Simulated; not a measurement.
# O2H2Gd2, PBE +U: a self-consistent calculation at fixed positions

Program: an electronic-structure code (development build), plane waves with its own PAW datasets. The cell is a known structure type with other elements put in, at an estimated volume. It was generated, and needn't be a real material.

## Input

Lengths are in Å, energies in eV and positions fractional. Keys for the starting density, mixing and convergence are left out.

```yaml
crystal:
  lattice:
    - [3.61118981, 0.0, 0.0]
    - [0.0, 3.71914751, 0.0]
    - [1.37699145, 0.0, 6.17189611]
  symmetry: { detect: false, time_reversal: true }
  atoms:
    - { symbol: O, position: [0.164, 0.25, 0.236] }
    - { symbol: O, position: [0.836, 0.75, 0.764] }
    - { symbol: H, position: [0.073, 0.25, 0.389] }
    - { symbol: H, position: [0.927, 0.75, 0.611] }
    - { symbol: Gd, position: [0.32, 0.25, 0.821], spin: 7.0 }
    - { symbol: Gd, position: [0.68, 0.75, 0.179], spin: 7.0 }
kpoints:
  mp_grid: { grid: [5, 5, 3], shift: [0.0, 0.0, 0.5] }
magnetization:
  spin_polarized: true
scf:
  occupations: { method: fermi_dirac }
  lower_state_search: standard
hamiltonian:
  pseudopotentials: { kind: paw }
  xc: pbe
  hubbard:
    projectors: all-electron-ortho-atomic
    sites: [{ species: Gd, l: f, u: 4.04, j: 0.48 }]
basis:
  ecutwfc: 420
```

## Result

- Free energy: -19832.7968 eV per cell, -3305.4661 eV per atom (its zero depends on the PAW datasets)
- Energy extrapolated to zero smearing: -19832.7609 eV per cell
- Valence electrons: 50
- k-points at the start of the run: 38
- Spin: collinear
- Total spin moment of the cell: about 0.0 μB

Electrons near each atom are the smooth valence density's integral over a sphere (radii in Å: O 0.95, H 0.66, Gd 1.40). The spheres may overlap, only waves up to 11 Å⁻¹ are summed, and the values aren't ionic charges. The spin moments are the program's own, from other spheres that don't overlap.

| Atom | Electrons | Spin moment, μB |
|---|---|---|
| O 1 | 5.83 | -0.01 |
| O 2 | 5.83 | 0.01 |
| H 3 | 1.10 | 0.00 |
| H 4 | 1.10 | 0.00 |
| Gd 5 | 15.75 | -7.02 |
| Gd 6 | 15.75 | 7.02 |

Long-wave Fourier components of the smooth valence density, as its integral over the cell times exp(-iG·r), in electrons:

| h k l | d, Å | Re | Im |
|---|---|---|---|
| 0 0 1 | 6.172 | 13.0 | 0.00 |
| 1 0 0 | 3.525 | -3.96 | 0.00 |
| 1 0 1 | 3.396 | 5.64 | 0.00 |
| 0 1 1 | 3.186 | 9.78 | 0.00 |
| 0 1 -1 | 3.186 | -9.78 | 0.00 |
| 0 0 2 | 3.086 | -21.9 | 0.00 |
| 1 0 -1 | 2.809 | -12.3 | 0.00 |
| 1 0 2 | 2.622 | 13.0 | 0.00 |
| 1 1 0 | 2.558 | -23.3 | 0.00 |
| 1 -1 0 | 2.558 | 23.3 | 0.00 |
| 1 1 1 | 2.508 | -18.2 | 0.00 |
| 1 -1 1 | 2.508 | 18.2 | 0.00 |
| 0 1 2 | 2.375 | 12.4 | 0.00 |
| 0 1 -2 | 2.375 | -12.4 | 0.00 |

This state isn't known to be the ground state.
